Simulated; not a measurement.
# OH2, LDA: a self-consistent calculation at fixed positions

Program: an electronic-structure code (development build), plane waves with its own PAW datasets. The system is an isolated atom, molecule or cluster in a periodic box.

## Input

Lengths are in Å, energies in eV and positions fractional. Keys for the starting density, mixing and convergence are left out.

```yaml
crystal:
  lattice:
    - [8.151771, 0.0, 0.0]
    - [0.0, 9.154742, 0.0]
    - [0.0, 0.0, 7.886416]
  atoms:
    - { symbol: O, position: [0.464080445, 0.499513501, 0.489648324] }
    - { symbol: H, position: [0.535919555, 0.586763075, 0.5203046] }
    - { symbol: H, position: [0.534839666, 0.413236925, 0.4796954] }
kpoints:
  mp_grid: { grid: [1, 1, 1], shift: [0.0, 0.0, 0.0] }
magnetization:
  spin_polarized: false
scf:
  occupations: { method: fermi_dirac, width: 0.0677 }
  lower_state_search: "off"
hamiltonian:
  pseudopotentials: { kind: paw }
  xc: lda
basis:
  ecutwfc: 420
```

## Result

- Free energy: -586.0919 eV per cell, -195.3640 eV per atom (its zero depends on the PAW datasets)
- Energy extrapolated to zero smearing: -586.0919 eV per cell
- Valence electrons: 8
- k-points at the start of the run: 1
- Spin: not polarised

Electrons near each atom are the smooth valence density's integral over a sphere (radii in Å: O 0.95, H 0.66). The spheres may overlap, only waves up to 11 Å⁻¹ are summed, and the values aren't ionic charges.

| Atom | Electrons |
|---|---|
| O 1 | 5.88 |
| H 2 | 0.91 |
| H 3 | 1.00 |

Long-wave Fourier components of the smooth valence density, as its integral over the cell times exp(-iG·r), in electrons:

| h k l | d, Å | Re | Im |
|---|---|---|---|
| 0 1 0 | 9.155 | -7.51 | -0.02 |
| 1 0 0 | 8.152 | -7.37 | -1.13 |
| 0 0 1 | 7.886 | -7.48 | -0.41 |
| 1 1 0 | 6.088 | 6.92 | 1.13 |
| 1 -1 0 | 6.088 | 6.94 | 1.09 |
| 0 1 1 | 5.975 | 6.98 | 0.41 |
| 0 1 -1 | 5.975 | 7.09 | -0.37 |
| 1 0 1 | 5.668 | 6.83 | 1.43 |
| 1 0 -1 | 5.668 | 6.99 | 0.68 |
| 1 1 1 | 4.819 | -6.37 | -1.44 |
| 1 1 -1 | 4.819 | -6.62 | -0.69 |
| 1 -1 1 | 4.819 | -6.48 | -1.37 |
| 1 -1 -1 | 4.819 | -6.53 | -0.68 |
| 0 2 0 | 4.577 | 6.25 | 0.03 |

This state isn't known to be the ground state.
